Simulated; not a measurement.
# Cu3SbSi4, PBEsol: a self-consistent calculation at fixed positions

Program: an electronic-structure code (development build), plane waves with its own PAW datasets. The cell is a known structure type with other elements put in, at an estimated volume. It was generated, and needn't be a real material.

## Input

Lengths are in Å, energies in eV and positions fractional. Keys for the starting density, mixing and convergence are left out.

```yaml
crystal:
  lattice:
    - [0.0, 5.20607462, 0.0]
    - [5.20607462, 0.0, 0.0]
    - [2.6030368, 2.6030368, -5.18685309]
  atoms:
    - { symbol: Cu, position: [0.5, 0.5, 0.0] }
    - { symbol: Sb, position: [0.0, 0.0, 0.0] }
    - { symbol: Si, position: [0.61081, 0.61081, 0.26258] }
    - { symbol: Si, position: [0.38919, 0.87339, 0.73742] }
    - { symbol: Si, position: [0.12661, 0.12661, 0.26258] }
    - { symbol: Si, position: [0.87339, 0.38919, 0.73742] }
    - { symbol: Cu, position: [0.75, 0.25, 0.5] }
    - { symbol: Cu, position: [0.25, 0.75, 0.5] }
kpoints:
  mp_grid: { grid: [4, 4, 4], shift: [0.0, 0.0, 0.0] }
magnetization:
  spin_polarized: false
scf:
  occupations: { method: fermi_dirac }
  lower_state_search: "off"
hamiltonian:
  pseudopotentials: { kind: paw }
  xc: pbesol
basis:
  ecutwfc: 420
```

## Result

- Free energy: -28654.8406 eV per cell, -3581.8551 eV per atom (its zero depends on the PAW datasets)
- Energy extrapolated to zero smearing: -28654.7754 eV per cell
- Valence electrons: 88
- k-points at the start of the run: 13
- Spin: not polarised

Electrons near each atom are the smooth valence density's integral over a sphere (radii in Å: Cu 1.40, Sb 1.40, Si 1.40). The spheres may overlap, only waves up to 11 Å⁻¹ are summed, and the values aren't ionic charges.

| Atom | Electrons |
|---|---|
| Cu 1 | 18.95 |
| Sb 2 | 13.72 |
| Si 3 | 3.73 |
| Si 4 | 3.73 |
| Si 5 | 3.73 |
| Si 6 | 3.73 |
| Cu 7 | 19.07 |
| Cu 8 | 19.07 |

Long-wave Fourier components of the smooth valence density, as its integral over the cell times exp(-iG·r), in electrons:

| h k l | d, Å | Re | Im |
|---|---|---|---|
| 0 0 1 | 5.187 | -5.84 | 0.00 |
| 0 1 0 | 4.653 | -5.47 | 0.00 |
| 0 1 1 | 4.653 | -5.47 | 0.00 |
| 1 0 0 | 4.653 | -5.47 | 0.00 |
| 1 0 1 | 4.653 | -5.47 | 0.00 |
| 1 1 1 | 3.681 | -5.48 | 0.00 |
| 1 -1 0 | 3.681 | -5.48 | 0.00 |
| 1 1 0 | 3.002 | 52.5 | -4.14 |
| 1 1 2 | 3.002 | 52.5 | 4.14 |
| 1 -1 1 | 3.002 | 52.5 | -4.14 |
| 1 -1 -1 | 3.002 | 52.5 | 4.14 |
| 0 1 2 | 2.880 | -5.48 | 0.00 |
| 0 1 -1 | 2.880 | -5.48 | 0.00 |
| 1 0 2 | 2.880 | -5.48 | 0.00 |

This state isn't known to be the ground state.
